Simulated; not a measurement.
# K2NaAlF6, a composed functional: a self-consistent calculation at fixed positions

Program: an electronic-structure code (development build), plane waves with its own PAW datasets. The cell is strained, with displaced atoms. It was generated, and needn't be a real material.

## Input

Lengths are in Å, energies in eV and positions fractional. Keys for the starting density, mixing and convergence are left out.

```yaml
crystal:
  lattice:
    - [0.008488, 4.037114, 4.102412]
    - [3.842005, 0.069004, 4.041895]
    - [3.975466, 4.110058, -0.064457]
  atoms:
    - { symbol: K, position: [0.229111, 0.254409, 0.265177] }
    - { symbol: K, position: [0.752321, 0.730157, 0.743917] }
    - { symbol: Na, position: [0.501247, 0.500086, 0.48044] }
    - { symbol: Al, position: [0.001434, 0.985512, 0.996053] }
    - { symbol: F, position: [0.790031, 0.190922, 0.232062] }
    - { symbol: F, position: [0.228226, 0.773436, 0.229085] }
    - { symbol: F, position: [0.223358, 0.805394, 0.750196] }
    - { symbol: F, position: [0.781426, 0.241582, 0.770534] }
    - { symbol: F, position: [0.207131, 0.241002, 0.780502] }
    - { symbol: F, position: [0.796888, 0.753357, 0.235837] }
kpoints:
  mp_grid: { grid: [2, 3, 2], shift: [0, 0, 0] }
magnetization:
  spin_polarized: false
scf:
  occupations: { method: fermi_dirac }
hamiltonian:
  pseudopotentials: { kind: paw }
  xc:
    exchange: pbe
    correlation: pbe
    exx: { coeff: 0.488, omega: 0.114 }
basis:
  ecutwfc: 420
```

## Result

The hybrid ran on the mesh above. Its free energy and density were then corrected to a 4×4×4 mesh, by adding the change that a PBE run showed between the two meshes.

- Free energy: -9968.1858 eV per cell, -996.8186 eV per atom (its zero depends on the PAW datasets)
- Valence electrons: 72
- k-points at the start of the run: 8
- Spin: not polarised

Electrons near each atom are the smooth valence density's integral over a sphere (radii in Å: K 1.40, Na 1.40, Al 1.40, F 0.96). The spheres may overlap, only waves up to 11 Å⁻¹ are summed, and the values aren't ionic charges.

| Atom | Electrons |
|---|---|
| K 1 | 7.85 |
| K 2 | 7.85 |
| Na 3 | 8.55 |
| Al 4 | 5.14 |
| F 5 | 6.87 |
| F 6 | 6.84 |
| F 7 | 6.87 |
| F 8 | 6.84 |
| F 9 | 6.83 |
| F 10 | 6.84 |

Long-wave Fourier components of the smooth valence density, as the integral over the cell of the density times exp(-iG·r), in electrons:

| h k l | d, Å | Re | Im |
|---|---|---|---|
| 0 0 1 | 4.740 | -3.01 | -0.93 |
| 1 1 1 | 4.639 | 2.11 | -0.97 |
| 1 0 0 | 4.623 | 3.03 | -0.14 |
| 0 1 0 | 4.530 | -1.12 | 0.01 |
| 1 1 0 | 4.103 | 8.82 | -2.76 |
| 1 0 1 | 4.037 | 8.53 | 0.21 |
| 0 1 1 | 3.901 | 9.40 | -1.01 |
| 0 1 -1 | 2.878 | 5.61 | -0.74 |
| 2 1 1 | 2.877 | 7.53 | 3.56 |
| 1 0 -1 | 2.872 | 6.89 | 0.27 |
| 1 1 2 | 2.857 | 6.31 | 0.93 |
| 1 2 1 | 2.784 | 7.07 | 0.62 |
| 1 -1 0 | 2.757 | 7.05 | 0.02 |
| 1 1 -1 | 2.490 | -10.2 | 0.66 |

This state isn't known to be the ground state.
